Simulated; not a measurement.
# Th2C4, r2SCAN: a self-consistent calculation at fixed positions

Program: an electronic-structure code (development build), plane waves with its own PAW datasets. The cell matches entry 4124655 of the Crystallography Open Database, at 0.983 times its volume per atom.

## Input

Lengths are in Å, energies in eV and positions fractional. Keys for the starting density, mixing and convergence are left out.

```yaml
crystal:
  lattice:
    - [3.246678, 2.108104, 0.0]
    - [3.246678, -2.108104, 0.0]
    - [1.578104, 0.0, -6.329422]
  atoms:
    - { symbol: Th, position: [0.202, 0.798, 0.75] }
    - { symbol: Th, position: [0.798, 0.202, 0.25] }
    - { symbol: C, position: [0.422, 0.158, 0.918] }
    - { symbol: C, position: [0.842, 0.578, 0.582] }
    - { symbol: C, position: [0.578, 0.842, 0.082] }
    - { symbol: C, position: [0.158, 0.422, 0.418] }
kpoints:
  mp_grid: { grid: [5, 5, 3], shift: [0.5, 0.5, 0.0] }
magnetization:
  spin_polarized: false
scf:
  occupations: { method: methfessel_paxton, width: 0.0183 }
  lower_state_search: "off"
hamiltonian:
  pseudopotentials: { kind: paw }
  xc: r2scan
basis:
  ecutwfc: 500
```

## Result

- Free energy: -27496.1241 eV per cell, -4582.6873 eV per atom (its zero depends on the PAW datasets)
- Energy extrapolated to zero smearing: -27496.1240 eV per cell
- Valence electrons: 40
- k-points at the start of the run: 24
- Spin: not polarised

Electrons near each atom are the smooth valence density's integral over a sphere (radii in Å: Th 1.40, C 1.06). The spheres may overlap, only waves up to 11 Å⁻¹ are summed, and the values aren't ionic charges.

| Atom | Electrons |
|---|---|
| Th 1 | 8.75 |
| Th 2 | 8.75 |
| C 3 | 4.09 |
| C 4 | 4.09 |
| C 5 | 4.09 |
| C 6 | 4.09 |

Long-wave Fourier components of the smooth valence density, as its integral over the cell times exp(-iG·r), in electrons:

| h k l | d, Å | Re | Im |
|---|---|---|---|
| 1 0 0 | 3.504 | 0.98 | 0.00 |
| 0 1 0 | 3.504 | 0.98 | 0.00 |
| 0 1 1 | 3.257 | -1.35 | 0.00 |
| 1 0 1 | 3.257 | 1.35 | 0.00 |
| 0 0 2 | 3.165 | -3.62 | 0.00 |
| 1 1 0 | 3.150 | -0.38 | 0.00 |
| 0 1 -1 | 2.905 | 11.6 | 0.00 |
| 1 0 -1 | 2.905 | -11.6 | 0.00 |
| 1 1 2 | 2.564 | -12.1 | 0.00 |
| 0 1 2 | 2.524 | 2.34 | 0.00 |
| 1 0 2 | 2.524 | 2.34 | 0.00 |
| 1 0 -2 | 2.206 | -5.15 | 0.00 |
| 0 1 -2 | 2.206 | -5.15 | 0.00 |
| 1 -1 0 | 2.108 | -2.45 | 0.00 |

This state isn't known to be the ground state.
